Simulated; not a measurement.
# Ba2CuBrO2, r2SCAN: a self-consistent calculation at fixed positions

Program: an electronic-structure code (development build), plane waves with its own PAW datasets. The cell is strained, with displaced atoms. It was generated, and needn't be a real material.

## Input

Lengths are in Å, energies in eV and positions fractional. Keys for the starting density, mixing and convergence are left out.

```yaml
crystal:
  lattice:
    - [4.368752, -0.060791, 0.040389]
    - [-2.237023, 3.863498, -0.035853]
    - [-2.109413, 1.266684, 9.706563]
  atoms:
    - { symbol: Ba, position: [0.711326, 0.22211, 0.215421] }
    - { symbol: Ba, position: [0.293992, 0.781439, 0.748337] }
    - { symbol: Cu, position: [0.485786, 0.492289, 0.519449] }
    - { symbol: Br, position: [0.005584, 0.994961, 0.00085] }
    - { symbol: O, position: [0.469516, 0.597355, 0.320727] }
    - { symbol: O, position: [0.549872, 0.41825, 0.697173] }
kpoints:
  mp_grid: { grid: [5, 5, 2], shift: [0.5, 0.0, 0.0] }
magnetization:
  spin_polarized: true
scf:
  occupations: { method: fermi_dirac }
hamiltonian:
  pseudopotentials: { kind: paw }
  xc: r2scan
basis:
  ecutwfc: 500
```

## Result

- Free energy: -22497.8285 eV per cell, -3749.6381 eV per atom (its zero depends on the PAW datasets)
- Energy extrapolated to zero smearing: -22497.8285 eV per cell
- Valence electrons: 58
- k-points at the start of the run: 26
- Spin: collinear, with every site's spin moment under 0.01 μB

Electrons near each atom are the smooth valence density's integral over a sphere (radii in Å: Ba 1.40, Cu 1.40, Br 1.40, O 0.95). The spheres may overlap, only waves up to 11 Å⁻¹ are summed, and the values aren't ionic charges.

| Atom | Electrons |
|---|---|
| Ba 1 | 7.35 |
| Ba 2 | 7.39 |
| Cu 3 | 19.10 |
| Br 4 | 6.16 |
| O 5 | 5.60 |
| O 6 | 5.74 |

Long-wave Fourier components of the smooth valence density, as its integral over the cell times exp(-iG·r), in electrons:

| h k l | d, Å | Re | Im |
|---|---|---|---|
| 0 0 1 | 9.730 | -14.5 | 2.65 |
| 0 0 2 | 4.865 | 1.56 | -5.98 |
| 0 1 0 | 3.803 | -18.8 | -0.20 |
| 1 -1 -1 | 3.797 | -21.6 | -3.23 |
| 1 -1 0 | 3.732 | 17.3 | 0.33 |
| 1 0 0 | 3.725 | -24.1 | -0.92 |
| 0 1 1 | 3.699 | 19.0 | -2.89 |
| 1 0 -1 | 3.622 | 16.2 | 4.36 |
| 0 1 -1 | 3.404 | 25.3 | 1.66 |
| 1 -1 -2 | 3.370 | 26.4 | 2.21 |
| 1 0 1 | 3.352 | 27.7 | -0.05 |
| 0 0 3 | 3.244 | -4.31 | 3.00 |
| 1 -1 1 | 3.239 | -9.01 | 0.55 |
| 0 1 2 | 3.192 | -12.1 | 1.98 |

This state isn't known to be the ground state.
